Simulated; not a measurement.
# Hg4Br4S4Cu4, a composed functional: a self-consistent calculation at fixed positions

Program: an electronic-structure code (development build), plane waves with its own PAW datasets. The cell is strained, with displaced atoms. It was generated, and needn't be a real material.

## Input

Lengths are in Å, energies in eV and positions fractional. Keys for the starting density, mixing and convergence are left out.

```yaml
crystal:
  lattice:
    - [10.175142, -0.092523, -0.071601]
    - [-0.084895, 9.12895, -0.083311]
    - [-0.029602, -0.037538, 4.163507]
  atoms:
    - { symbol: Hg, position: [0.26293, 0.228568, 0.41274] }
    - { symbol: Hg, position: [0.742871, 0.760554, 0.53125] }
    - { symbol: Br, position: [0.247956, 0.961472, 0.027119] }
    - { symbol: Br, position: [0.737663, 0.02691, 0.01273] }
    - { symbol: Hg, position: [0.501704, 0.501213, 0.528234] }
    - { symbol: Hg, position: [0.022954, 0.510507, 0.480734] }
    - { symbol: S, position: [0.499279, 0.252218, 0.499074] }
    - { symbol: S, position: [0.503733, 0.765593, 0.50061] }
    - { symbol: S, position: [0.976376, 0.739742, 0.464229] }
    - { symbol: S, position: [0.01875, 0.246022, 0.493281] }
    - { symbol: Br, position: [0.259841, 0.54756, 0.943879] }
    - { symbol: Br, position: [0.752899, 0.466775, 0.00383] }
    - { symbol: Cu, position: [0.585455, 0.200626, 0.050293] }
    - { symbol: Cu, position: [0.440561, 0.81262, 0.953611] }
    - { symbol: Cu, position: [0.071206, 0.776257, 0.005279] }
    - { symbol: Cu, position: [0.90066, 0.229735, 0.024564] }
kpoints:
  mp_grid: { grid: [2, 2, 4], shift: [0.5, 0.0, 0.0] }
magnetization:
  spin_polarized: false
scf:
  occupations: { method: gaussian, width: 0.0605 }
  lower_state_search: "off"
hamiltonian:
  pseudopotentials: { kind: paw }
  xc: { exchange: r2scan, correlation: pbe }
basis:
  ecutwfc: 500
```

## Result

- Free energy: -96624.6571 eV per cell, -6039.0411 eV per atom (its zero depends on the PAW datasets)
- Energy extrapolated to zero smearing: -96624.6571 eV per cell
- Valence electrons: 208
- k-points at the start of the run: 8
- Spin: not polarised

Electrons near each atom are the smooth valence density's integral over a sphere (radii in Å: Hg 1.40, Br 1.40, S 1.32, Cu 1.40). The spheres may overlap, only waves up to 11 Å⁻¹ are summed, and the values aren't ionic charges.

| Atom | Electrons |
|---|---|
| Hg 1 | 18.51 |
| Hg 2 | 18.55 |
| Br 3 | 6.19 |
| Br 4 | 6.25 |
| Hg 5 | 18.65 |
| Hg 6 | 18.79 |
| S 7 | 5.62 |
| S 8 | 5.62 |
| S 9 | 5.74 |
| S 10 | 5.39 |
| Br 11 | 6.09 |
| Br 12 | 6.11 |
| Cu 13 | 18.71 |
| Cu 14 | 18.71 |
| Cu 15 | 18.50 |
| Cu 16 | 18.38 |

Long-wave Fourier components of the smooth valence density, as its integral over the cell times exp(-iG·r), in electrons:

| h k l | d, Å | Re | Im |
|---|---|---|---|
| 1 0 0 | 10.173 | -4.79 | 3.29 |
| 0 1 0 | 9.127 | -15.4 | 1.84 |
| 1 -1 0 | 6.857 | -8.51 | -1.00 |
| 1 1 0 | 6.731 | -6.15 | 3.73 |
| 2 0 0 | 5.087 | 33.4 | -4.44 |
| 0 2 0 | 4.563 | -56.2 | -1.09 |
| 2 -1 0 | 4.479 | -30.6 | -5.68 |
| 2 1 0 | 4.408 | -18.1 | 11.8 |
| 1 -2 0 | 4.193 | -10.1 | -3.19 |
| 0 0 1 | 4.163 | 7.05 | -8.33 |
| 1 2 0 | 4.135 | 3.29 | -11.0 |
| 1 0 -1 | 3.872 | 5.45 | 12.1 |
| 1 0 1 | 3.833 | -2.69 | -2.72 |
| 0 1 -1 | 3.814 | 62.3 | 1.39 |

This state isn't known to be the ground state.
